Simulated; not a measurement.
# Si2Ir2Nd, PBE: a self-consistent calculation at fixed positions

Program: an electronic-structure code (development build), plane waves with its own PAW datasets. The cell is strained, with displaced atoms. It was generated, and needn't be a real material.

## Input

Lengths are in Å, energies in eV and positions fractional. Keys for the starting density, mixing and convergence are left out.

```yaml
crystal:
  lattice:
    - [0.075662, 4.027013, -0.043519]
    - [3.988823, 0.075662, 0.069243]
    - [1.946521, 2.105213, -4.961443]
  atoms:
    - { symbol: Si, position: [0.370914, 0.379066, 0.255027] }
    - { symbol: Si, position: [0.616172, 0.627936, 0.752369] }
    - { symbol: Ir, position: [0.721976, 0.279353, 0.48183], spin: -2.8 }
    - { symbol: Ir, position: [0.267679, 0.735813, 0.503557], spin: 2.8 }
    - { symbol: Nd, position: [0.983549, 0.035318, 0.023719], spin: -4.0 }
kpoints:
  mp_grid: { grid: [5, 5, 4], shift: [0.0, 0.0, 0.0] }
magnetization:
  spin_polarized: true
scf:
  occupations: { method: fermi_dirac }
  lower_state_search: "off"
hamiltonian:
  pseudopotentials: { kind: paw }
  xc: pbe
basis:
  ecutwfc: 420
```

## Result

- Free energy: -32476.9683 eV per cell, -6495.3937 eV per atom (its zero depends on the PAW datasets)
- Valence electrons: 56
- Spin: collinear
- Total spin moment of the cell: about -3.3 μB

Electrons near each atom are the smooth valence density's integral over a sphere (radii in Å: Si 1.40, Ir 1.40, Nd 1.40). The spheres may overlap, only waves up to 11 Å⁻¹ are summed, and the values aren't ionic charges. The spin moments are the program's own, from other spheres that don't overlap.

| Atom | Electrons | Spin moment, μB |
|---|---|---|
| Si 1 | 4.48 | 0.00 |
| Si 2 | 4.14 | 0.00 |
| Ir 3 | 16.53 | 0.01 |
| Ir 4 | 16.50 | 0.00 |
| Nd 5 | 11.70 | -3.10 |

Long-wave Fourier components of the smooth valence density, as the integral over the cell of the density times exp(-iG·r), in electrons:

| h k l | d, Å | Re | Im |
|---|---|---|---|
| 0 0 1 | 4.971 | -17.4 | -2.82 |
| 1 0 1 | 3.760 | 11.0 | -0.02 |
| 0 1 0 | 3.745 | 2.35 | -1.67 |
| 1 0 0 | 3.701 | 2.32 | 0.64 |
| 0 1 1 | 3.655 | 6.86 | -2.88 |
| 1 1 1 | 2.887 | -11.2 | -2.27 |
| 1 -1 0 | 2.779 | -10.3 | 0.57 |
| 0 1 -1 | 2.593 | 9.74 | -0.73 |
| 1 0 2 | 2.587 | 1.54 | -1.62 |
| 1 0 -1 | 2.530 | 7.02 | 1.30 |
| 1 1 0 | 2.507 | 21.2 | -0.82 |
| 0 1 2 | 2.505 | 5.20 | -2.56 |
| 1 1 2 | 2.487 | 20.3 | -0.77 |
| 0 0 2 | 2.486 | 19.3 | 0.08 |

This state isn't known to be the ground state. An open f shell has many self-consistent states, and a run often ends in a higher one.
